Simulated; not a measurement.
# ReI6K2, r2SCAN: a self-consistent calculation at fixed positions

Program: an electronic-structure code (development build), plane waves with its own PAW datasets. The cell is a known structure type with other elements put in, at an estimated volume. It was generated, and needn't be a real material.

## Input

Lengths are in Å, energies in eV and positions fractional. Keys for the starting density, mixing and convergence are left out.

```yaml
crystal:
  lattice:
    - [0.0, 5.697969, 5.697969]
    - [5.697969, 0.0, 5.697969]
    - [5.697969, 5.697969, 0.0]
  atoms:
    - { symbol: Re, position: [0.0, 0.0, 0.0] }
    - { symbol: I, position: [0.761, 0.239, 0.239] }
    - { symbol: I, position: [0.239, 0.761, 0.239] }
    - { symbol: I, position: [0.239, 0.761, 0.761] }
    - { symbol: I, position: [0.761, 0.239, 0.761] }
    - { symbol: I, position: [0.239, 0.239, 0.761] }
    - { symbol: I, position: [0.761, 0.761, 0.239] }
    - { symbol: K, position: [0.25, 0.25, 0.25] }
    - { symbol: K, position: [0.75, 0.75, 0.75] }
kpoints:
  mp_grid: { grid: [3, 3, 3], shift: [0.0, 0.0, 0.0] }
magnetization:
  spin_polarized: false
scf:
  occupations: { method: fermi_dirac }
  lower_state_search: "off"
hamiltonian:
  pseudopotentials: { kind: paw }
  xc: r2scan
basis:
  ecutwfc: 500
```

## Result

- Free energy: -59140.0337 eV per cell, -6571.1149 eV per atom (its zero depends on the PAW datasets)
- Energy extrapolated to zero smearing: -59139.8930 eV per cell
- Valence electrons: 135
- k-points at the start of the run: 4
- Spin: not polarised

Electrons near each atom are the smooth valence density's integral over a sphere (radii in Å: Re 1.40, I 1.40, K 1.40). The spheres may overlap, only waves up to 11 Å⁻¹ are summed, and the values aren't ionic charges.

| Atom | Electrons |
|---|---|
| Re 1 | 13.41 |
| I 2 | 15.11 |
| I 3 | 15.11 |
| I 4 | 15.11 |
| I 5 | 15.11 |
| I 6 | 15.11 |
| I 7 | 15.11 |
| K 8 | 7.77 |
| K 9 | 7.77 |

Long-wave Fourier components of the smooth valence density, as the integral over the cell of the density times exp(-iG·r), in electrons:

| h k l | d, Å | Re | Im |
|---|---|---|---|
| 0 0 1 | 6.579 | 19.2 | 0.00 |
| 0 1 0 | 6.579 | 19.2 | 0.00 |
| 1 0 0 | 6.579 | 19.2 | 0.00 |
| 1 1 1 | 6.579 | 19.2 | 0.00 |
| 0 1 1 | 5.698 | 27.1 | 0.00 |
| 1 0 1 | 5.698 | 27.1 | 0.00 |
| 1 1 0 | 5.698 | 27.1 | 0.00 |
| 1 2 1 | 4.029 | -1.83 | 0.00 |
| 2 1 1 | 4.029 | -1.83 | 0.00 |
| 0 1 -1 | 4.029 | -1.83 | 0.00 |
| 1 0 -1 | 4.029 | -1.83 | 0.00 |
| 1 1 2 | 4.029 | -1.83 | 0.00 |
| 1 -1 0 | 4.029 | -1.83 | 0.00 |
| 0 1 2 | 3.436 | 7.78 | 0.00 |

This state isn't known to be the ground state.
